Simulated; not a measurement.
# Zn2Ni2, r2SCAN: a self-consistent calculation at fixed positions

Program: an electronic-structure code (development build), plane waves with its own PAW datasets. The cell is a known structure type with other elements put in, at an estimated volume. It was generated, and needn't be a real material.

## Input

Lengths are in Å, energies in eV and positions fractional. Keys for the starting density, mixing and convergence are left out.

```yaml
crystal:
  lattice:
    - [1.705405, 2.953843, 0.0]
    - [-1.705405, 2.953843, 0.0]
    - [0.0, 0.0, 5.458221]
  atoms:
    - { symbol: Zn, position: [0.3333, 0.3334, 0.0] }
    - { symbol: Zn, position: [0.6666, 0.6667, 0.5] }
    - { symbol: Ni, position: [0.3333, 0.3334, 0.3819] }
    - { symbol: Ni, position: [0.6666, 0.6667, 0.8819] }
kpoints:
  mp_grid: { grid: [6, 6, 4], shift: [0.0, 0.0, 0.0] }
magnetization:
  spin_polarized: false
scf:
  occupations: { method: cold, width: 0.1322 }
  lower_state_search: "off"
hamiltonian:
  pseudopotentials: { kind: paw }
  xc: r2scan
basis:
  ecutwfc: 500
```

## Result

- Free energy: -18336.6476 eV per cell, -4584.1619 eV per atom (its zero depends on the PAW datasets)
- Energy extrapolated to zero smearing: -18336.6487 eV per cell
- Valence electrons: 60
- k-points at the start of the run: 39
- Spin: not polarised

Electrons near each atom are the smooth valence density's integral over a sphere (radii in Å: Zn 1.40, Ni 1.38). The spheres may overlap, only waves up to 11 Å⁻¹ are summed, and the values aren't ionic charges.

| Atom | Electrons |
|---|---|
| Zn 1 | 12.33 |
| Zn 2 | 12.33 |
| Ni 3 | 18.29 |
| Ni 4 | 18.29 |

Long-wave Fourier components of the smooth valence density, as its integral over the cell times exp(-iG·r), in electrons:

| h k l | d, Å | Re | Im |
|---|---|---|---|
| 0 1 0 | 2.954 | -21.9 | 0.01 |
| 1 0 0 | 2.954 | -21.9 | -0.01 |
| 1 1 0 | 2.954 | -21.9 | 0.00 |
| 0 0 2 | 2.729 | 18.2 | 25.9 |
| 0 1 1 | 2.598 | -14.8 | 2.77 |
| 0 1 -1 | 2.598 | 14.8 | 2.76 |
| 1 0 1 | 2.598 | -14.8 | 2.76 |
| 1 0 -1 | 2.598 | 14.8 | 2.77 |
| 1 1 1 | 2.598 | 14.8 | -2.77 |
| 1 1 -1 | 2.598 | -14.8 | -2.77 |
| 0 1 2 | 2.005 | -7.29 | -10.6 |
| 0 1 -2 | 2.005 | -7.29 | 10.6 |
| 1 0 2 | 2.005 | -7.29 | -10.6 |
| 1 0 -2 | 2.005 | -7.29 | 10.6 |

This state isn't known to be the ground state.
